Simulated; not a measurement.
# Lu2I2O2, r2SCAN: a self-consistent calculation at fixed positions

Program: an electronic-structure code (development build), plane waves with its own PAW datasets. The cell is strained, with displaced atoms. It was generated, and needn't be a real material.

## Input

Lengths are in Å, energies in eV and positions fractional. Keys for the starting density, mixing and convergence are left out.

```yaml
crystal:
  lattice:
    - [3.969129, -0.008334, 0.014276]
    - [-0.008334, 3.918785, 0.004182]
    - [0.033999, 0.009959, 9.400967]
  atoms:
    - { symbol: Lu, position: [0.75226, 0.76342, 0.380197] }
    - { symbol: Lu, position: [0.232076, 0.248501, 0.611715] }
    - { symbol: I, position: [0.255019, 0.248566, 0.16227] }
    - { symbol: I, position: [0.765582, 0.751923, 0.816477] }
    - { symbol: O, position: [0.753047, 0.259396, 0.48449] }
    - { symbol: O, position: [0.236147, 0.740329, 0.496974] }
kpoints:
  mp_grid: { grid: [5, 5, 2], shift: [0.5, 0.5, 0.5] }
magnetization:
  spin_polarized: false
scf:
  occupations: { method: methfessel_paxton, width: 0.2573 }
  lower_state_search: "off"
hamiltonian:
  pseudopotentials: { kind: paw }
  xc: r2scan
basis:
  ecutwfc: 500
```

## Result

- Free energy: -45692.6156 eV per cell, -7615.4359 eV per atom (its zero depends on the PAW datasets)
- Energy extrapolated to zero smearing: -45692.6156 eV per cell
- Valence electrons: 96
- k-points at the start of the run: 25
- Spin: not polarised

Electrons near each atom are the smooth valence density's integral over a sphere (radii in Å: Lu 1.40, I 1.40, O 0.95). The spheres may overlap, only waves up to 11 Å⁻¹ are summed, and the values aren't ionic charges.

| Atom | Electrons |
|---|---|
| Lu 1 | 22.90 |
| Lu 2 | 22.83 |
| I 3 | 15.11 |
| I 4 | 15.12 |
| O 5 | 5.77 |
| O 6 | 5.77 |

Long-wave Fourier components of the smooth valence density, as its integral over the cell times exp(-iG·r), in electrons:

| h k l | d, Å | Re | Im |
|---|---|---|---|
| 0 0 1 | 9.401 | -32.2 | -0.62 |
| 0 0 2 | 4.700 | 0.59 | -0.55 |
| 1 0 0 | 3.969 | 3.88 | 0.08 |
| 0 1 0 | 3.919 | 1.47 | -0.07 |
| 1 0 1 | 3.666 | 2.53 | 1.69 |
| 1 0 -1 | 3.647 | -6.73 | -3.43 |
| 0 1 1 | 3.620 | 3.25 | -1.63 |
| 0 1 -1 | 3.614 | -4.40 | 0.16 |
| 0 0 3 | 3.134 | -9.46 | -4.26 |
| 1 0 2 | 3.043 | -51.4 | -4.63 |
| 1 0 -2 | 3.022 | 51.7 | -3.37 |
| 0 1 2 | 3.013 | -50.5 | -2.65 |
| 0 1 -2 | 3.007 | 49.3 | -5.11 |
| 1 -1 0 | 2.795 | 42.9 | 1.37 |

This state isn't known to be the ground state.
